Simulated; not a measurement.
# Zr4Rh4, r2SCAN: a self-consistent calculation at fixed positions

Program: an electronic-structure code (development build), plane waves with its own PAW datasets. The cell is strained, with displaced atoms. It was generated, and needn't be a real material.

## Input

Lengths are in Å, energies in eV and positions fractional. Keys for the starting density, mixing and convergence are left out.

```yaml
crystal:
  lattice:
    - [6.743452, -0.081666, -0.124353]
    - [-0.054321, 4.47568, 0.111336]
    - [-0.100908, 0.135825, 5.161705]
  atoms:
    - { symbol: Zr, position: [0.182316, 0.218976, 0.134547] }
    - { symbol: Zr, position: [0.326788, 0.750708, 0.627906] }
    - { symbol: Zr, position: [0.665701, 0.233667, 0.373988] }
    - { symbol: Zr, position: [0.835131, 0.772312, 0.876238] }
    - { symbol: Rh, position: [0.043482, 0.267506, 0.596365] }
    - { symbol: Rh, position: [0.458213, 0.723745, 0.122675] }
    - { symbol: Rh, position: [0.521276, 0.240988, 0.896971] }
    - { symbol: Rh, position: [0.990846, 0.75779, 0.428651] }
kpoints:
  mp_grid: { grid: [3, 4, 4], shift: [0.0, 0.5, 0.5] }
magnetization:
  spin_polarized: false
scf:
  occupations: { method: cold, width: 0.0909 }
  lower_state_search: "off"
hamiltonian:
  pseudopotentials: { kind: paw }
  xc: r2scan
basis:
  ecutwfc: 500
```

## Result

- Free energy: -42445.2849 eV per cell, -5305.6606 eV per atom (its zero depends on the PAW datasets)
- Energy extrapolated to zero smearing: -42445.2835 eV per cell
- Valence electrons: 116
- k-points at the start of the run: 24
- Spin: not polarised

Electrons near each atom are the smooth valence density's integral over a sphere (radii in Å: Zr 1.40, Rh 1.40). The spheres may overlap, only waves up to 11 Å⁻¹ are summed, and the values aren't ionic charges.

| Atom | Electrons |
|---|---|
| Zr 1 | 10.02 |
| Zr 2 | 10.10 |
| Zr 3 | 9.93 |
| Zr 4 | 9.89 |
| Rh 5 | 16.65 |
| Rh 6 | 16.52 |
| Rh 7 | 16.54 |
| Rh 8 | 16.74 |

Long-wave Fourier components of the smooth valence density, as the integral over the cell of the density times exp(-iG·r), in electrons:

| h k l | d, Å | Re | Im |
|---|---|---|---|
| 1 0 0 | 6.738 | -0.44 | -6.00 |
| 0 0 1 | 5.154 | -3.21 | 0.26 |
| 0 1 0 | 4.470 | 1.44 | 0.01 |
| 1 0 -1 | 4.169 | -30.3 | -1.79 |
| 1 0 1 | 4.022 | -32.6 | 4.41 |
| 1 -1 0 | 3.765 | 0.51 | -0.71 |
| 1 1 0 | 3.687 | 2.13 | 3.18 |
| 0 1 1 | 3.465 | 8.60 | -1.73 |
| 2 0 0 | 3.369 | 28.6 | -1.47 |
| 0 1 -1 | 3.296 | -7.23 | -1.65 |
| 1 -1 -1 | 3.136 | 8.65 | -0.28 |
| 1 1 1 | 3.029 | -9.88 | -4.28 |
| 1 1 -1 | 2.969 | -2.42 | 3.98 |
| 1 -1 1 | 2.953 | 12.0 | -1.15 |

This state isn't known to be the ground state.
